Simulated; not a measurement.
# Cs3As4Li4, PBE: a self-consistent calculation at fixed positions

Program: an electronic-structure code (development build), plane waves with its own PAW datasets. The cell is a known structure type with other elements put in, at an estimated volume. It was generated, and needn't be a real material.

## Input

Lengths are in Å, energies in eV and positions fractional. Keys for the starting density, mixing and convergence are left out.

```yaml
crystal:
  lattice:
    - [0.0, 7.419971, 0.0]
    - [4.865002, 0.0, 0.0]
    - [2.432501, 3.709985, -8.090235]
  atoms:
    - { symbol: Cs, position: [0.0, 0.0, 0.0] }
    - { symbol: Cs, position: [0.6315, 0.1315, 0.737] }
    - { symbol: Cs, position: [0.3685, 0.8685, 0.263] }
    - { symbol: As, position: [0.67334, 0.5, 0.0] }
    - { symbol: As, position: [0.32666, 0.5, 0.0] }
    - { symbol: As, position: [0.21219, 0.21219, 0.57562] }
    - { symbol: As, position: [0.78781, 0.78781, 0.42438] }
    - { symbol: Li, position: [0.6221, 0.3211, 0.3578] }
    - { symbol: Li, position: [0.0201, 0.3211, 0.3578] }
    - { symbol: Li, position: [0.3779, 0.6789, 0.6422] }
    - { symbol: Li, position: [0.9799, 0.6789, 0.6422] }
kpoints:
  mp_grid: { grid: [3, 4, 3], shift: [0.0, 0.0, 0.0] }
magnetization:
  spin_polarized: false
scf:
  occupations: { method: fermi_dirac }
  lower_state_search: "off"
hamiltonian:
  pseudopotentials: { kind: paw }
  xc: pbe
basis:
  ecutwfc: 420
```

## Result

- Free energy: -37258.7747 eV per cell, -3387.1613 eV per atom (its zero depends on the PAW datasets)
- Energy extrapolated to zero smearing: -37258.6116 eV per cell
- Valence electrons: 99
- k-points at the start of the run: 14
- Spin: not polarised

Electrons near each atom are the smooth valence density's integral over a sphere (radii in Å: Cs 1.40, As 1.40, Li 1.40). The spheres may overlap, only waves up to 11 Å⁻¹ are summed, and the values aren't ionic charges.

| Atom | Electrons |
|---|---|
| Cs 1 | 6.71 |
| Cs 2 | 6.74 |
| Cs 3 | 6.74 |
| As 4 | 13.91 |
| As 5 | 13.91 |
| As 6 | 13.91 |
| As 7 | 13.91 |
| Li 8 | 2.50 |
| Li 9 | 2.50 |
| Li 10 | 2.50 |
| Li 11 | 2.50 |

Long-wave Fourier components of the smooth valence density, as its integral over the cell times exp(-iG·r), in electrons:

| h k l | d, Å | Re | Im |
|---|---|---|---|
| 0 0 1 | 8.090 | 2.51 | 0.00 |
| 1 0 1 | 6.745 | -7.35 | 0.00 |
| 1 0 0 | 6.745 | -7.35 | 0.00 |
| 0 1 0 | 4.659 | -10.1 | 0.00 |
| 0 1 1 | 4.659 | -10.1 | 0.00 |
| 1 0 2 | 4.363 | -16.9 | 0.00 |
| 1 0 -1 | 4.363 | -16.9 | 0.00 |
| 1 1 1 | 4.069 | 27.5 | 0.00 |
| 1 -1 0 | 4.069 | 27.5 | 0.00 |
| 0 0 2 | 4.045 | 31.1 | 0.00 |
| 2 0 1 | 3.710 | 16.0 | 0.00 |
| 1 1 0 | 3.635 | -3.25 | 0.00 |
| 1 1 2 | 3.635 | -3.25 | 0.00 |
| 1 -1 1 | 3.635 | -3.25 | 0.00 |

This state isn't known to be the ground state.
